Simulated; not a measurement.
# ZrPdF3, revPBE: a self-consistent calculation at fixed positions

Program: an electronic-structure code (development build), plane waves with its own PAW datasets. The cell is a known structure type with other elements put in, at an estimated volume. It was generated, and needn't be a real material.

## Input

Lengths are in Å, energies in eV and positions fractional. Keys for the starting density, mixing and convergence are left out.

```yaml
crystal:
  lattice:
    - [3.80222054, 0.0, 0.0]
    - [0.0, 3.80222054, 0.0]
    - [0.0, 0.0, 3.80222054]
  atoms:
    - { symbol: Zr, position: [0.0, 0.0, 0.0] }
    - { symbol: Pd, position: [0.5, 0.5, 0.5] }
    - { symbol: F, position: [0.0, 0.5, 0.5] }
    - { symbol: F, position: [0.5, 0.0, 0.5] }
    - { symbol: F, position: [0.5, 0.5, 0.0] }
kpoints:
  mp_grid: { grid: [5, 5, 5], shift: [0.5, 0.5, 0.5] }
magnetization:
  spin_polarized: false
scf:
  occupations: { method: gaussian, width: 0.0582 }
  lower_state_search: "off"
hamiltonian:
  pseudopotentials: { kind: paw }
  xc: revpbe
basis:
  ecutwfc: 420
```

## Result

- Free energy: -13587.6199 eV per cell, -2717.5240 eV per atom (its zero depends on the PAW datasets)
- Energy extrapolated to zero smearing: -13587.6127 eV per cell
- Valence electrons: 51
- k-points at the start of the run: 10
- Spin: not polarised

Electrons near each atom are the smooth valence density's integral over a sphere (radii in Å: Zr 1.40, Pd 1.40, F 0.96). The spheres may overlap, only waves up to 11 Å⁻¹ are summed, and the values aren't ionic charges.

| Atom | Electrons |
|---|---|
| Zr 1 | 9.92 |
| Pd 2 | 18.85 |
| F 3 | 6.87 |
| F 4 | 6.87 |
| F 5 | 6.87 |

Long-wave Fourier components of the smooth valence density, as its integral over the cell times exp(-iG·r), in electrons:

| h k l | d, Å | Re | Im |
|---|---|---|---|
| 0 0 1 | 3.802 | -12.0 | 0.00 |
| 0 1 0 | 3.802 | -12.0 | 0.00 |
| 1 0 0 | 3.802 | -12.0 | 0.00 |
| 0 1 1 | 2.689 | 10.8 | 0.00 |
| 0 1 -1 | 2.689 | 10.8 | 0.00 |
| 1 0 1 | 2.689 | 10.8 | 0.00 |
| 1 0 -1 | 2.689 | 10.8 | 0.00 |
| 1 1 0 | 2.689 | 10.8 | 0.00 |
| 1 -1 0 | 2.689 | 10.8 | 0.00 |
| 1 1 1 | 2.195 | 8.28 | 0.00 |
| 1 1 -1 | 2.195 | 8.28 | 0.00 |
| 1 -1 1 | 2.195 | 8.28 | 0.00 |
| 1 -1 -1 | 2.195 | 8.28 | 0.00 |
| 0 0 2 | 1.901 | 21.3 | 0.00 |

This state isn't known to be the ground state.
